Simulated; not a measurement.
# B3La3Pt6, a composed functional: a self-consistent calculation at fixed positions

Program: an electronic-structure code (development build), plane waves with its own PAW datasets. The cell is strained, with displaced atoms. It was generated, and needn't be a real material.

## Input

Lengths are in Å, energies in eV and positions fractional. Keys for the starting density, mixing and convergence are left out.

```yaml
crystal:
  lattice:
    - [5.366922, 0.061001, -0.00925]
    - [-2.630633, 4.676897, 0.019807]
    - [-0.013229, 0.025073, 7.625236]
  atoms:
    - { symbol: B, position: [0.507773, 0.006603, 0.490935] }
    - { symbol: B, position: [0.505099, 0.488673, 0.832402] }
    - { symbol: B, position: [0.00251, 0.500812, 0.158497] }
    - { symbol: La, position: [0.51425, 0.004871, 0.992015] }
    - { symbol: La, position: [0.486485, 0.476469, 0.349911] }
    - { symbol: La, position: [0.003976, 0.506951, 0.673102] }
    - { symbol: Pt, position: [0.139299, 0.276195, 0.014166] }
    - { symbol: Pt, position: [0.849615, 0.118603, 0.34713] }
    - { symbol: Pt, position: [0.692331, 0.871477, 0.691793] }
    - { symbol: Pt, position: [0.837854, 0.703307, 0.01841] }
    - { symbol: Pt, position: [0.14105, 0.812145, 0.330762] }
    - { symbol: Pt, position: [0.308086, 0.153313, 0.679889] }
kpoints:
  mp_grid: { grid: [4, 4, 3], shift: [0.5, 0.0, 0.0] }
magnetization:
  spin_polarized: false
scf:
  occupations: { method: fermi_dirac }
  lower_state_search: "off"
hamiltonian:
  pseudopotentials: { kind: paw }
  xc: { exchange: r2scan, correlation: pbe }
basis:
  ecutwfc: 500
```

## Result

- Free energy: -94480.7697 eV per cell, -7873.3975 eV per atom (its zero depends on the PAW datasets)
- Energy extrapolated to zero smearing: -94480.7104 eV per cell
- Valence electrons: 150
- k-points at the start of the run: 24
- Spin: not polarised

Electrons near each atom are the smooth valence density's integral over a sphere (radii in Å: B 1.15, La 1.40, Pt 1.40). The spheres may overlap, only waves up to 11 Å⁻¹ are summed, and the values aren't ionic charges.

| Atom | Electrons |
|---|---|
| B 1 | 3.37 |
| B 2 | 3.33 |
| B 3 | 3.47 |
| La 4 | 8.45 |
| La 5 | 8.36 |
| La 6 | 8.35 |
| Pt 7 | 17.37 |
| Pt 8 | 17.34 |
| Pt 9 | 17.39 |
| Pt 10 | 17.43 |
| Pt 11 | 17.43 |
| Pt 12 | 17.42 |

Long-wave Fourier components of the smooth valence density, as the integral over the cell of the density times exp(-iG·r), in electrons:

| h k l | d, Å | Re | Im |
|---|---|---|---|
| 0 0 1 | 7.625 | 2.04 | 0.10 |
| 1 0 0 | 4.708 | 15.1 | 1.76 |
| 0 1 0 | 4.706 | 18.8 | 0.55 |
| 1 -1 0 | 4.617 | 15.6 | 2.58 |
| 0 1 1 | 4.017 | -8.78 | 3.56 |
| 1 0 1 | 4.006 | 6.97 | -16.1 |
| 1 0 -1 | 4.005 | 8.04 | 19.3 |
| 0 1 -1 | 3.993 | -16.4 | -3.12 |
| 1 -1 -1 | 3.961 | 12.4 | -11.2 |
| 1 -1 1 | 3.938 | 10.5 | 9.56 |
| 0 0 2 | 3.812 | -3.04 | 0.70 |
| 0 1 2 | 2.972 | -11.2 | -0.99 |
| 1 0 2 | 2.963 | 4.41 | 6.53 |
| 1 0 -2 | 2.963 | 7.23 | -3.22 |

This state isn't known to be the ground state.
